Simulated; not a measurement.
# CuLaO2Rh3Lu3, r2SCAN +U: a self-consistent calculation at fixed positions

Program: an electronic-structure code (development build), plane waves with its own PAW datasets. The cell is a stack of two films. It was generated, and needn't be a real material.

## Input

Lengths are in Å, energies in eV and positions fractional. Keys for the starting density, mixing and convergence are left out.

```yaml
crystal:
  lattice:
    - [3.628134, 0.006736, 0.000897]
    - [-0.010182, -5.478545, 0.004066]
    - [0.002611, -0.007831, 10.536079]
  atoms:
    - { symbol: Cu, position: [0.692699, 0.026817, 0.182546], spin: 1.0 }
    - { symbol: La, position: [0.194334, 0.530313, 0.172882] }
    - { symbol: O, position: [0.692685, 0.303486, 0.253064] }
    - { symbol: O, position: [0.696829, 0.745062, 0.106337] }
    - { symbol: Rh, position: [0.174535, 0.956953, 0.503975], spin: 1.0 }
    - { symbol: Rh, position: [0.200374, 0.453588, 0.686785], spin: 1.0 }
    - { symbol: Rh, position: [0.180704, 0.945399, 0.872513], spin: 1.0 }
    - { symbol: Lu, position: [0.685287, 0.440818, 0.50102] }
    - { symbol: Lu, position: [0.707476, 0.952728, 0.684363] }
    - { symbol: Lu, position: [0.704641, 0.441608, 0.869347] }
kpoints:
  mp_grid: { grid: [5, 4, 2], shift: [0.0, 0.0, 0.5] }
magnetization:
  spin_polarized: true
scf:
  occupations: { method: fermi_dirac }
  lower_state_search: "off"
hamiltonian:
  pseudopotentials: { kind: paw }
  xc: r2scan
  hubbard:
    projectors: all-electron-ortho-atomic
    sites:
      - { species: Cu, l: d, u_eff: 6.71 }
      - { species: Rh, l: d, u_eff: 1.12 }
basis:
  ecutwfc: 500
```

## Result

- Free energy: -77511.3323 eV per cell, -7751.1332 eV per atom (its zero depends on the PAW datasets)
- Energy extrapolated to zero smearing: -77511.2657 eV per cell
- Valence electrons: 168
- k-points at the start of the run: 20
- Spin: collinear, with every site's spin moment under 0.01 μB

Electrons near each atom are the smooth valence density's integral over a sphere (radii in Å: Cu 1.40, La 1.40, O 0.95, Rh 1.40, Lu 1.40). The spheres may overlap, only waves up to 11 Å⁻¹ are summed, and the values aren't ionic charges.

| Atom | Electrons |
|---|---|
| Cu 1 | 19.75 |
| La 2 | 8.38 |
| O 3 | 5.80 |
| O 4 | 5.78 |
| Rh 5 | 16.19 |
| Rh 6 | 16.41 |
| Rh 7 | 16.14 |
| Lu 8 | 22.84 |
| Lu 9 | 23.11 |
| Lu 10 | 22.87 |

Long-wave Fourier components of the smooth valence density, as its integral over the cell times exp(-iG·r), in electrons:

| h k l | d, Å | Re | Im |
|---|---|---|---|
| 0 0 1 | 10.536 | -11.8 | 31.8 |
| 0 1 0 | 5.479 | 1.95 | -5.76 |
| 0 0 2 | 5.268 | -10.8 | -15.6 |
| 0 1 1 | 4.864 | -0.53 | -0.74 |
| 0 1 -1 | 4.858 | 5.54 | 10.7 |
| 0 1 2 | 3.800 | -6.14 | -15.7 |
| 0 1 -2 | 3.795 | -22.7 | 21.0 |
| 1 0 0 | 3.628 | -10.2 | 38.8 |
| 0 0 3 | 3.512 | -47.2 | 16.2 |
| 1 0 1 | 3.431 | 5.37 | 7.80 |
| 1 0 -1 | 3.430 | -6.04 | -2.26 |
| 1 -1 0 | 3.030 | -5.94 | -13.0 |
| 1 1 0 | 3.020 | 18.9 | -1.16 |
| 1 0 2 | 2.989 | 12.0 | -4.26 |

This state isn't known to be the ground state.
